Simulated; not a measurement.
# Li12P4, PBE: a self-consistent calculation at fixed positions

Program: an electronic-structure code (development build), plane waves with its own PAW datasets. The cell is a slab in vacuum. It was generated, and needn't be a real material.

## Input

Lengths are in Å, energies in eV and positions fractional. Keys for the starting density, mixing and convergence are left out.

```yaml
crystal:
  lattice:
    - [4.268987, 0.0, 0.0]
    - [2.136287, -3.701612, 0.0]
    - [0.0, 0.0, 27.438256]
  atoms:
    - { symbol: Li, position: [0.049687, 0.953428, 0.256341] }
    - { symbol: Li, position: [0.006523, 0.036833, 0.536423] }
    - { symbol: Li, position: [0.044639, 0.017265, 0.119536] }
    - { symbol: Li, position: [0.995743, 0.038169, 0.391598] }
    - { symbol: Li, position: [0.706757, 0.641836, 0.06888] }
    - { symbol: Li, position: [0.758965, 0.603503, 0.347116] }
    - { symbol: Li, position: [0.333675, 0.376215, 0.206303] }
    - { symbol: Li, position: [0.305926, 0.361406, 0.492504] }
    - { symbol: Li, position: [0.687737, 0.670828, 0.159371] }
    - { symbol: Li, position: [0.698147, 0.680415, 0.440805] }
    - { symbol: Li, position: [0.27937, 0.422389, 0.026234] }
    - { symbol: Li, position: [0.364994, 0.349991, 0.29874] }
    - { symbol: P, position: [0.726239, 0.669439, 0.259962] }
    - { symbol: P, position: [0.696824, 0.596213, 0.535859] }
    - { symbol: P, position: [0.353725, 0.276776, 0.107984] }
    - { symbol: P, position: [0.357788, 0.320301, 0.397788] }
kpoints:
  mp_grid: { grid: [5, 5, 1], shift: [0.0, 0.5, 0.0] }
magnetization:
  spin_polarized: false
scf:
  occupations: { method: fermi_dirac }
  lower_state_search: "off"
hamiltonian:
  pseudopotentials: { kind: paw }
  xc: pbe
basis:
  ecutwfc: 420
```

## Result

- Free energy: -5485.7540 eV per cell, -342.8596 eV per atom (its zero depends on the PAW datasets)
- Energy extrapolated to zero smearing: -5485.6416 eV per cell
- Valence electrons: 56
- k-points at the start of the run: 13
- Spin: not polarised

Electrons near each atom are the smooth valence density's integral over a sphere (radii in Å: Li 1.40, P 1.39). The spheres may overlap, only waves up to 11 Å⁻¹ are summed, and the values aren't ionic charges.

| Atom | Electrons |
|---|---|
| Li 1 | 2.98 |
| Li 2 | 3.00 |
| Li 3 | 3.04 |
| Li 4 | 2.94 |
| Li 5 | 2.71 |
| Li 6 | 2.81 |
| Li 7 | 2.65 |
| Li 8 | 2.74 |
| Li 9 | 2.68 |
| Li 10 | 2.72 |
| Li 11 | 2.60 |
| Li 12 | 2.76 |
| P 13 | 4.49 |
| P 14 | 4.30 |
| P 15 | 4.53 |
| P 16 | 4.46 |

Long-wave Fourier components of the smooth valence density, as its integral over the cell times exp(-iG·r), in electrons:

| h k l | d, Å | Re | Im |
|---|---|---|---|
| 0 0 1 | 27.438 | -8.75 | -29.7 |
| 0 0 2 | 13.719 | 4.98 | -3.35 |
| 0 0 3 | 9.146 | -6.13 | -5.52 |
| 0 0 4 | 6.860 | 1.20 | -6.53 |
| 0 0 5 | 5.488 | -4.90 | 0.28 |
| 0 0 6 | 4.573 | -5.78 | -4.04 |
| 0 0 7 | 3.920 | 1.37 | 11.4 |
| 0 1 0 | 3.702 | -7.67 | -1.06 |
| 1 1 0 | 3.699 | -5.91 | -0.24 |
| 1 0 0 | 3.697 | -1.89 | 0.35 |
| 0 1 1 | 3.668 | 0.21 | 3.25 |
| 0 1 -1 | 3.668 | 0.60 | -3.86 |
| 1 1 1 | 3.666 | 0.27 | 6.31 |
| 1 1 -1 | 3.666 | -2.28 | -1.67 |

This state isn't known to be the ground state.
